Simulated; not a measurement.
# O4C4HLi2, PBE: a self-consistent calculation at fixed positions

Program: an electronic-structure code (development build), plane waves with its own PAW datasets. The cell is a crystal's, with a point defect. It was generated, and needn't be a real material.

## Input

Lengths are in Å, energies in eV and positions fractional. Keys for the starting density, mixing and convergence are left out.

```yaml
crystal:
  lattice:
    - [3.249325, 0.038749, 0.049274]
    - [0.997688, 4.778343, 0.074386]
    - [0.555451, 1.727948, 7.271287]
  atoms:
    - { symbol: O, position: [0.906087, 0.790462, 0.725283] }
    - { symbol: O, position: [0.109765, 0.196405, 0.275097] }
    - { symbol: O, position: [0.603176, 0.260134, 0.637506] }
    - { symbol: O, position: [0.401497, 0.715421, 0.358502] }
    - { symbol: C, position: [0.816815, 0.057766, 0.751016] }
    - { symbol: C, position: [0.191182, 0.932951, 0.255605] }
    - { symbol: C, position: [0.887989, 0.117209, 0.929866] }
    - { symbol: C, position: [0.110802, 0.911157, 0.06032] }
    - { symbol: H, position: [0.139239, 0.690345, 0.053189] }
    - { symbol: Li, position: [0.457571, 0.680753, 0.62933] }
    - { symbol: Li, position: [0.536331, 0.34213, 0.360765] }
kpoints:
  mp_grid: { grid: [6, 4, 3], shift: [0.5, 0.5, 0.0] }
magnetization:
  spin_polarized: false
scf:
  occupations: { method: fermi_dirac }
  lower_state_search: "off"
hamiltonian:
  pseudopotentials: { kind: paw }
  xc: pbe
basis:
  ecutwfc: 420
```

## Result

- Free energy: -3697.8411 eV per cell, -336.1674 eV per atom (its zero depends on the PAW datasets)
- Energy extrapolated to zero smearing: -3697.7899 eV per cell
- Valence electrons: 47
- k-points at the start of the run: 36
- Spin: not polarised

Electrons near each atom are the smooth valence density's integral over a sphere (radii in Å: O 0.95, C 1.06, H 0.66, Li 1.40). The spheres may overlap, only waves up to 11 Å⁻¹ are summed, and the values aren't ionic charges.

| Atom | Electrons |
|---|---|
| O 1 | 5.87 |
| O 2 | 5.93 |
| O 3 | 5.98 |
| O 4 | 6.02 |
| C 5 | 5.40 |
| C 6 | 5.47 |
| C 7 | 4.22 |
| C 8 | 4.58 |
| H 9 | 0.87 |
| Li 10 | 3.64 |
| Li 11 | 3.93 |

Long-wave Fourier components of the smooth valence density, as its integral over the cell times exp(-iG·r), in electrons:

| h k l | d, Å | Re | Im |
|---|---|---|---|
| 0 0 1 | 7.240 | -5.22 | -0.28 |
| 0 1 0 | 4.624 | 9.45 | 0.59 |
| 0 1 1 | 4.413 | 5.01 | 0.87 |
| 0 0 2 | 3.620 | -12.3 | -0.06 |
| 0 1 -1 | 3.528 | 6.52 | -0.26 |
| 0 1 2 | 3.260 | -4.02 | -0.42 |
| 1 0 0 | 3.171 | 2.09 | -0.90 |
| 1 0 1 | 2.946 | -4.19 | 0.10 |
| 1 1 0 | 2.900 | 13.3 | 0.44 |
| 1 1 1 | 2.885 | -14.4 | -0.34 |
| 1 0 -1 | 2.864 | 22.6 | -0.87 |
| 0 1 -2 | 2.564 | -2.47 | 0.69 |
| 1 1 -1 | 2.533 | 11.2 | 0.50 |
| 1 1 2 | 2.504 | 7.06 | 0.53 |

This state isn't known to be the ground state.
